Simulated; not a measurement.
# S8Cd2Ge2Li4, PBE: a self-consistent calculation at fixed positions

Program: an electronic-structure code (development build), plane waves with its own PAW datasets. The cell is a crystal's, with a point defect. It was generated, and needn't be a real material.

## Input

Lengths are in Å, energies in eV and positions fractional. Keys for the starting density, mixing and convergence are left out.

```yaml
crystal:
  lattice:
    - [7.665248, -0.297081, -0.029298]
    - [-0.263001, 6.708515, -0.239555]
    - [-0.024115, -0.222733, 6.423965]
  atoms:
    - { symbol: S, position: [0.996297, 0.854362, 0.36846] }
    - { symbol: Cd, position: [0.517501, 0.146195, 0.860636] }
    - { symbol: Ge, position: [0.506538, 0.820379, 0.378876] }
    - { symbol: Ge, position: [0.010044, 0.176363, 0.888225] }
    - { symbol: Li, position: [0.751162, 0.667165, 0.868828] }
    - { symbol: Li, position: [0.75614, 0.342029, 0.370828] }
    - { symbol: Li, position: [0.2557, 0.688108, 0.87844] }
    - { symbol: Li, position: [0.268102, 0.326728, 0.382914] }
    - { symbol: S, position: [0.016474, 0.879939, 0.786505] }
    - { symbol: S, position: [0.512867, 0.127558, 0.252684] }
    - { symbol: S, position: [0.710981, 0.697264, 0.247627] }
    - { symbol: Cd, position: [0.781394, 0.311065, 0.752984] }
    - { symbol: S, position: [0.259982, 0.672901, 0.257789] }
    - { symbol: S, position: [0.211209, 0.341372, 0.773085] }
    - { symbol: S, position: [0.495094, 0.80932, 0.716811] }
    - { symbol: S, position: [0.991631, 0.211853, 0.263745] }
kpoints:
  mp_grid: { grid: [3, 3, 3], shift: [0.5, 0.0, 0.5] }
magnetization:
  spin_polarized: false
scf:
  occupations: { method: fermi_dirac }
  lower_state_search: "off"
hamiltonian:
  pseudopotentials: { kind: paw }
  xc: pbe
basis:
  ecutwfc: 420
```

## Result

- Free energy: -33136.9875 eV per cell, -2071.0617 eV per atom (its zero depends on the PAW datasets)
- Energy extrapolated to zero smearing: -33136.8738 eV per cell
- Valence electrons: 128
- k-points at the start of the run: 14
- Spin: not polarised

Electrons near each atom are the smooth valence density's integral over a sphere (radii in Å: S 1.32, Cd 1.40, Ge 1.40, Li 1.40). The spheres may overlap, only waves up to 11 Å⁻¹ are summed, and the values aren't ionic charges.

| Atom | Electrons |
|---|---|
| S 1 | 5.00 |
| Cd 2 | 18.92 |
| Ge 3 | 13.74 |
| Ge 4 | 13.90 |
| Li 5 | 2.79 |
| Li 6 | 3.09 |
| Li 7 | 3.04 |
| Li 8 | 2.82 |
| S 9 | 5.49 |
| S 10 | 5.39 |
| S 11 | 5.56 |
| Cd 12 | 19.13 |
| S 13 | 5.34 |
| S 14 | 5.56 |
| S 15 | 5.51 |
| S 16 | 5.28 |

Long-wave Fourier components of the smooth valence density, as the integral over the cell of the density times exp(-iG·r), in electrons:

| h k l | d, Å | Re | Im |
|---|---|---|---|
| 1 0 0 | 7.647 | -10.2 | 14.7 |
| 0 1 0 | 6.681 | 17.1 | -22.4 |
| 0 0 1 | 6.412 | 9.14 | 22.5 |
| 1 -1 0 | 5.239 | -22.1 | 9.36 |
| 1 0 -1 | 4.942 | 17.5 | -5.37 |
| 1 0 1 | 4.885 | -5.93 | 5.52 |
| 1 1 0 | 4.847 | 4.01 | -14.3 |
| 0 1 -1 | 4.799 | -28.6 | -22.8 |
| 0 1 1 | 4.471 | 38.4 | -19.5 |
| 1 -1 1 | 4.154 | 9.41 | -20.5 |
| 1 1 -1 | 3.981 | 1.84 | -3.60 |
| 1 -1 -1 | 3.966 | -10.0 | 7.05 |
| 2 0 0 | 3.824 | 21.8 | -2.58 |
| 1 1 1 | 3.761 | 0.47 | 17.6 |

This state isn't known to be the ground state.
